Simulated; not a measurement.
# Rh16Ge16, r2SCAN: a self-consistent calculation at fixed positions

Program: an electronic-structure code (development build), plane waves with its own PAW datasets. The cell is a crystal's, with a point defect. It was generated, and needn't be a real material.

## Input

Lengths are in Å, energies in eV and positions fractional. Keys for the starting density, mixing and convergence are left out.

```yaml
crystal:
  lattice:
    - [3.963742, 6.757885, -0.051618]
    - [-3.743393, 6.630666, -0.34508]
    - [0.354637, -0.276778, 8.890937]
  atoms:
    - { symbol: Rh, position: [0.177366, 0.179876, 0.130718] }
    - { symbol: Rh, position: [0.153096, 0.177873, 0.624414] }
    - { symbol: Rh, position: [0.163812, 0.657099, 0.126503] }
    - { symbol: Ge, position: [0.151002, 0.708043, 0.621102] }
    - { symbol: Rh, position: [0.660492, 0.180807, 0.125877] }
    - { symbol: Rh, position: [0.653985, 0.170153, 0.612112] }
    - { symbol: Rh, position: [0.671358, 0.656355, 0.116879] }
    - { symbol: Rh, position: [0.671422, 0.669072, 0.621192] }
    - { symbol: Rh, position: [0.304384, 0.311831, 0.391707] }
    - { symbol: Rh, position: [0.344418, 0.308766, 0.858843] }
    - { symbol: Rh, position: [0.332965, 0.836093, 0.398019] }
    - { symbol: Rh, position: [0.330404, 0.838561, 0.857017] }
    - { symbol: Rh, position: [0.852778, 0.319397, 0.385441] }
    - { symbol: Rh, position: [0.845355, 0.341503, 0.874775] }
    - { symbol: Rh, position: [0.829212, 0.816819, 0.347555] }
    - { symbol: Rh, position: [0.830402, 0.854756, 0.868208] }
    - { symbol: Ge, position: [0.003607, 0.007388, 0.981615] }
    - { symbol: Ge, position: [0.003939, 0.997549, 0.510441] }
    - { symbol: Ge, position: [0.987206, 0.510041, 0.999375] }
    - { symbol: Ge, position: [0.977078, 0.496612, 0.488626] }
    - { symbol: Ge, position: [0.500312, 0.008851, 0.997306] }
    - { symbol: Ge, position: [0.47891, 0.995599, 0.505223] }
    - { symbol: Ge, position: [0.515622, 0.48945, 0.97961] }
    - { symbol: Ge, position: [0.520251, 0.515273, 0.490781] }
    - { symbol: Ge, position: [0.977439, 0.998718, 0.263487] }
    - { symbol: Ge, position: [0.995108, 0.03032, 0.743892] }
    - { symbol: Ge, position: [0.001507, 0.530965, 0.247971] }
    - { symbol: Rh, position: [0.993951, 0.518577, 0.755296] }
    - { symbol: Ge, position: [0.486037, 0.01497, 0.272225] }
    - { symbol: Ge, position: [0.530245, 0.97341, 0.758634] }
    - { symbol: Ge, position: [0.486844, 0.501004, 0.266017] }
    - { symbol: Ge, position: [0.500577, 0.516227, 0.748265] }
kpoints:
  mp_grid: { grid: [3, 3, 2], shift: [0.5, 0.5, 0.5] }
magnetization:
  spin_polarized: false
scf:
  occupations: { method: gaussian, width: 0.0192 }
  lower_state_search: "off"
hamiltonian:
  pseudopotentials: { kind: paw }
  xc: r2scan
basis:
  ecutwfc: 500
```

## Result

- Free energy: -171476.1724 eV per cell, -5358.6304 eV per atom (its zero depends on the PAW datasets)
- Energy extrapolated to zero smearing: -171476.1704 eV per cell
- Valence electrons: 496
- k-points at the start of the run: 9
- Spin: not polarised

Electrons near each atom are the smooth valence density's integral over a sphere (radii in Å: Rh 1.40, Ge 1.40). The spheres may overlap, only waves up to 11 Å⁻¹ are summed, and the values aren't ionic charges.

| Atom | Electrons |
|---|---|
| Rh 1 | 16.45 |
| Rh 2 | 16.69 |
| Rh 3 | 16.55 |
| Ge 4 | 13.31 |
| Rh 5 | 16.53 |
| Rh 6 | 16.48 |
| Rh 7 | 16.52 |
| Rh 8 | 16.84 |
| Rh 9 | 16.73 |
| Rh 10 | 16.50 |
| Rh 11 | 16.80 |
| Rh 12 | 16.67 |
| Rh 13 | 16.75 |
| Rh 14 | 16.78 |
| Rh 15 | 16.90 |
| Rh 16 | 16.74 |
| Ge 17 | 13.73 |
| Ge 18 | 14.28 |
| Ge 19 | 14.14 |
| Ge 20 | 14.20 |
| Ge 21 | 13.85 |
| Ge 22 | 14.25 |
| Ge 23 | 13.81 |
| Ge 24 | 14.14 |
| Ge 25 | 13.76 |
| Ge 26 | 14.38 |
| Ge 27 | 14.60 |
| Rh 28 | 17.08 |
| Ge 29 | 14.10 |
| Ge 30 | 14.25 |
| Ge 31 | 13.86 |
| Ge 32 | 14.00 |

Long-wave Fourier components of the smooth valence density, as its integral over the cell times exp(-iG·r), in electrons:

| h k l | d, Å | Re | Im |
|---|---|---|---|
| 0 0 1 | 8.858 | -7.42 | 7.42 |
| 1 0 0 | 6.770 | 6.19 | 7.14 |
| 1 1 0 | 6.682 | -12.9 | -11.2 |
| 0 1 0 | 6.559 | 2.19 | -2.35 |
| 0 1 -1 | 5.539 | -5.55 | -6.07 |
| 1 1 -1 | 5.503 | -12.4 | 7.51 |
| 1 0 1 | 5.481 | -1.82 | 3.10 |
| 1 0 -1 | 5.283 | 3.56 | 6.47 |
| 1 1 1 | 5.181 | 8.48 | 17.4 |
| 0 1 1 | 5.039 | -6.37 | 4.57 |
| 0 0 2 | 4.429 | -1.71 | 14.9 |
| 2 1 0 | 3.917 | -4.74 | 5.23 |
| 0 1 -2 | 3.851 | -1.56 | -10.5 |
| 1 -1 0 | 3.843 | 1.34 | -7.89 |

This state isn't known to be the ground state.
